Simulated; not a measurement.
# NY, r2SCAN: a self-consistent calculation at fixed positions

Program: an electronic-structure code (development build), plane waves with its own PAW datasets. The cell is a known structure type with other elements put in, at an estimated volume, with no exact symmetry. It was generated, and needn't be a real material.

## Input

Lengths are in Å, energies in eV and positions fractional. Keys for the starting density, mixing and convergence are left out.

```yaml
crystal:
  lattice:
    - [-0.03986819, 2.60326394, 2.59525138]
    - [2.50292541, -0.01290218, 2.56828537]
    - [2.48919535, 2.56256686, 0.00082889]
  atoms:
    - { symbol: "N", position: [0.96708, 0.945574, 0.999788] }
    - { symbol: "Y", position: [0.528925, 0.569922, 0.486924] }
kpoints:
  mp_grid: { grid: [6, 6, 6], shift: [0.0, 0.0, 0.0] }
magnetization:
  spin_polarized: false
scf:
  occupations: { method: tetrahedron }
  lower_state_search: "off"
hamiltonian:
  pseudopotentials: { kind: paw }
  xc: r2scan
basis:
  ecutwfc: 500
```

## Result

- Free energy: -4247.8944 eV per cell, -2123.9472 eV per atom (its zero depends on the PAW datasets)
- Valence electrons: 16
- k-points at the start of the run: 112
- Spin: not polarised

Electrons near each atom are the smooth valence density's integral over a sphere (radii in Å: N 1.02, Y 1.40). The spheres may overlap, only waves up to 11 Å⁻¹ are summed, and the values aren't ionic charges.

| Atom | Electrons |
|---|---|
| N 1 | 4.84 |
| Y 2 | 9.02 |

Long-wave Fourier components of the smooth valence density, as its integral over the cell times exp(-iG·r), in electrons:

| h k l | d, Å | Re | Im |
|---|---|---|---|
| 1 0 0 | 2.999 | -1.69 | 1.69 |
| 0 1 0 | 2.958 | -1.39 | 3.40 |
| 1 1 1 | 2.937 | -1.46 | 4.51 |
| 0 0 1 | 2.937 | -1.63 | -0.41 |
| 1 0 1 | 2.589 | 7.45 | 0.21 |
| 1 1 0 | 2.581 | 6.16 | -0.88 |
| 0 1 1 | 2.515 | 6.76 | -0.45 |
| 2 1 1 | 1.838 | 2.98 | -0.38 |
| 1 -1 0 | 1.823 | 3.86 | 0.35 |
| 0 1 -1 | 1.818 | 3.50 | -0.56 |
| 1 0 -1 | 1.811 | 3.71 | -0.24 |
| 1 2 1 | 1.792 | 2.22 | -0.58 |
| 1 1 2 | 1.786 | 3.31 | -0.13 |
| 2 0 1 | 1.572 | -0.43 | 0.88 |

This state isn't known to be the ground state.
